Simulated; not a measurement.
# Am, a composed functional: a self-consistent calculation at fixed positions

Program: an electronic-structure code (development build), plane waves with its own PAW datasets. The cell is a known structure type with other elements put in, at an estimated volume. It was generated, and needn't be a real material.

## Input

Lengths are in Å, energies in eV and positions fractional. Keys for the starting density, mixing and convergence are left out.

```yaml
crystal:
  lattice:
    - [-2.082185, 2.082185, 1.714367]
    - [2.082185, -2.082185, 1.714367]
    - [2.082185, 2.082185, -1.714367]
  atoms:
    - { symbol: Am, position: [0.0, 0.0, 0.0] }
kpoints:
  mp_grid: { grid: [7, 7, 6], shift: [0.0, 0.0, 0.0] }
magnetization:
  spin_polarized: false
scf:
  occupations: { method: gaussian, width: 0.1617 }
  lower_state_search: "off"
hamiltonian:
  pseudopotentials: { kind: paw }
  xc: { exchange: pbe, correlation: lda }
basis:
  ecutwfc: 420
```

## Result

- Free energy: -15724.1734 eV per cell, -15724.1734 eV per atom (its zero depends on the PAW datasets)
- Energy extrapolated to zero smearing: -15724.0996 eV per cell
- Valence electrons: 17
- k-points at the start of the run: 88
- Spin: not polarised

Electrons near each atom are the smooth valence density's integral over a sphere (radii in Å: Am 1.40). The spheres may overlap, only waves up to 11 Å⁻¹ are summed, and the values aren't ionic charges.

| Atom | Electrons |
|---|---|
| Am 1 | 14.48 |

Long-wave Fourier components of the smooth valence density, as the integral over the cell of the density times exp(-iG·r), in electrons:

| h k l | d, Å | Re | Im |
|---|---|---|---|
| 0 0 1 | 2.945 | 8.40 | 0.00 |
| 1 -1 0 | 2.945 | 8.40 | 0.00 |
| 0 1 0 | 2.647 | 7.33 | 0.00 |
| 0 1 -1 | 2.647 | 7.33 | 0.00 |
| 1 0 0 | 2.647 | 7.33 | 0.00 |
| 1 0 -1 | 2.647 | 7.33 | 0.00 |
| 1 -1 1 | 2.082 | 5.01 | 0.00 |
| 1 -1 -1 | 2.082 | 5.01 | 0.00 |
| 1 1 -1 | 1.714 | 3.20 | 0.00 |
| 0 1 1 | 1.637 | 2.78 | 0.00 |
| 0 1 -2 | 1.637 | 2.78 | 0.00 |
| 1 0 1 | 1.637 | 2.78 | 0.00 |
| 1 0 -2 | 1.637 | 2.78 | 0.00 |
| 1 -2 0 | 1.637 | 2.78 | 0.00 |

This state isn't known to be the ground state.
